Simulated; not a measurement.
# HgLa, PBEsol: a self-consistent calculation at fixed positions

Program: an electronic-structure code (development build), plane waves with its own PAW datasets. The cell matches entry 1523850 of the Crystallography Open Database, at 0.996 times its volume per atom.

## Input

Lengths are in Å, energies in eV and positions fractional. Keys for the starting density, mixing and convergence are left out.

```yaml
crystal:
  lattice:
    - [3.831563, 0.0, 0.0]
    - [0.0, 3.831563, 0.0]
    - [0.0, 0.0, 3.831563]
  atoms:
    - { symbol: Hg, position: [0.0, 0.0, 0.0] }
    - { symbol: La, position: [0.5, 0.5, 0.5] }
kpoints:
  mp_grid: { grid: [5, 5, 5], shift: [0.5, 0.5, 0.5] }
magnetization:
  spin_polarized: false
scf:
  occupations: { method: fermi_dirac, width: 0.0782 }
  lower_state_search: "off"
hamiltonian:
  pseudopotentials: { kind: paw }
  xc: pbesol
basis:
  ecutwfc: 420
```

## Result

- Free energy: -19830.3752 eV per cell, -9915.1876 eV per atom (its zero depends on the PAW datasets)
- Energy extrapolated to zero smearing: -19830.3340 eV per cell
- Valence electrons: 31
- k-points at the start of the run: 10
- Spin: not polarised

Electrons near each atom are the smooth valence density's integral over a sphere (radii in Å: Hg 1.40, La 1.40). The spheres may overlap, only waves up to 11 Å⁻¹ are summed, and the values aren't ionic charges.

| Atom | Electrons |
|---|---|
| Hg 1 | 18.68 |
| La 2 | 8.21 |

Long-wave Fourier components of the smooth valence density, as its integral over the cell times exp(-iG·r), in electrons:

| h k l | d, Å | Re | Im |
|---|---|---|---|
| 0 0 1 | 3.832 | 9.20 | 0.00 |
| 0 1 0 | 3.832 | 9.20 | 0.00 |
| 1 0 0 | 3.832 | 9.20 | 0.00 |
| 0 1 1 | 2.709 | 14.6 | 0.00 |
| 0 1 -1 | 2.709 | 14.6 | 0.00 |
| 1 0 1 | 2.709 | 14.6 | 0.00 |
| 1 0 -1 | 2.709 | 14.6 | 0.00 |
| 1 1 0 | 2.709 | 14.6 | 0.00 |
| 1 -1 0 | 2.709 | 14.6 | 0.00 |
| 1 1 1 | 2.212 | 6.84 | 0.00 |
| 1 1 -1 | 2.212 | 6.84 | 0.00 |
| 1 -1 1 | 2.212 | 6.84 | 0.00 |
| 1 -1 -1 | 2.212 | 6.84 | 0.00 |
| 0 0 2 | 1.916 | 8.38 | 0.00 |

This state isn't known to be the ground state.
